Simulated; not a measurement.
# Tl6As2S6, r2SCAN: a self-consistent calculation at fixed positions

Program: an electronic-structure code (development build), plane waves with its own PAW datasets. The cell is a slab in vacuum. It was generated, and needn't be a real material.

## Input

Lengths are in Å, energies in eV and positions fractional. Keys for the starting density, mixing and convergence are left out.

```yaml
crystal:
  lattice:
    - [6.699258, 0.0, 0.0]
    - [2.43412, -5.503638, 0.0]
    - [0.0, 0.0, 23.83748336]
  atoms:
    - { symbol: Tl, position: [0.554195, 0.421948, 0.47823279] }
    - { symbol: Tl, position: [0.104032, 0.905049, 0.66921965] }
    - { symbol: Tl, position: [0.559438, 0.435748, 0.33078035] }
    - { symbol: Tl, position: [0.100047, 0.90654, 0.5217993] }
    - { symbol: Tl, position: [0.764671, 0.851462, 0.40339328] }
    - { symbol: Tl, position: [0.295544, 0.33124, 0.59010255] }
    - { symbol: As, position: [0.216109, 0.220963, 0.39996515] }
    - { symbol: As, position: [0.748037, 0.742093, 0.59697574] }
    - { symbol: S, position: [0.01405, 0.42012, 0.47100929] }
    - { symbol: S, position: [0.550738, 0.920272, 0.66432792] }
    - { symbol: S, position: [0.000205, 0.441022, 0.33399634] }
    - { symbol: S, position: [0.527326, 0.911213, 0.52425764] }
    - { symbol: S, position: [0.181208, 0.885334, 0.40082441] }
    - { symbol: S, position: [0.751792, 0.339232, 0.59371697] }
kpoints:
  mp_grid: { grid: [3, 3, 1], shift: [0.5, 0.5, 0.0] }
magnetization:
  spin_polarized: false
scf:
  occupations: { method: fermi_dirac }
hamiltonian:
  pseudopotentials: { kind: paw }
  xc: r2scan
basis:
  ecutwfc: 500
efield:
  axis: 3
  dipole_correction: true
  amplitude: -0.072
```

## Result

- Free energy: -83918.7217 eV per cell, -5994.1944 eV per atom (its zero depends on the PAW datasets)
- Energy extrapolated to zero smearing: -83918.7193 eV per cell
- Valence electrons: 144
- k-points at the start of the run: 5
- Spin: not polarised

Electrons near each atom are the smooth valence density's integral over a sphere (radii in Å: Tl 1.40, As 1.40, S 1.32). The spheres may overlap, only waves up to 11 Å⁻¹ are summed, and the values aren't ionic charges.

| Atom | Electrons |
|---|---|
| Tl 1 | 11.19 |
| Tl 2 | 11.13 |
| Tl 3 | 11.14 |
| Tl 4 | 11.22 |
| Tl 5 | 11.22 |
| Tl 6 | 11.21 |
| As 7 | 14.49 |
| As 8 | 14.31 |
| S 9 | 5.37 |
| S 10 | 5.45 |
| S 11 | 5.37 |
| S 12 | 5.37 |
| S 13 | 5.43 |
| S 14 | 5.22 |

Long-wave Fourier components of the smooth valence density, as its integral over the cell times exp(-iG·r), in electrons:

| h k l | d, Å | Re | Im |
|---|---|---|---|
| 0 0 1 | 23.837 | -111 | -1.02 |
| 0 0 2 | 11.919 | 39.1 | 0.95 |
| 0 0 3 | 7.946 | 18.2 | 0.40 |
| 1 0 0 | 6.127 | 0.17 | -2.22 |
| 0 0 4 | 5.959 | -32.0 | -2.19 |
| 1 0 1 | 5.934 | -0.28 | 5.29 |
| 1 0 -1 | 5.934 | 0.06 | -1.65 |
| 0 1 0 | 5.504 | 1.92 | 1.95 |
| 1 0 2 | 5.449 | 4.19 | -2.00 |
| 1 0 -2 | 5.449 | -4.82 | -0.39 |
| 0 1 1 | 5.363 | -17.2 | 14.5 |
| 0 1 -1 | 5.363 | 13.8 | -16.3 |
| 1 1 0 | 5.295 | -8.03 | -1.16 |
| 1 1 1 | 5.169 | 6.58 | 0.10 |

This state isn't known to be the ground state.
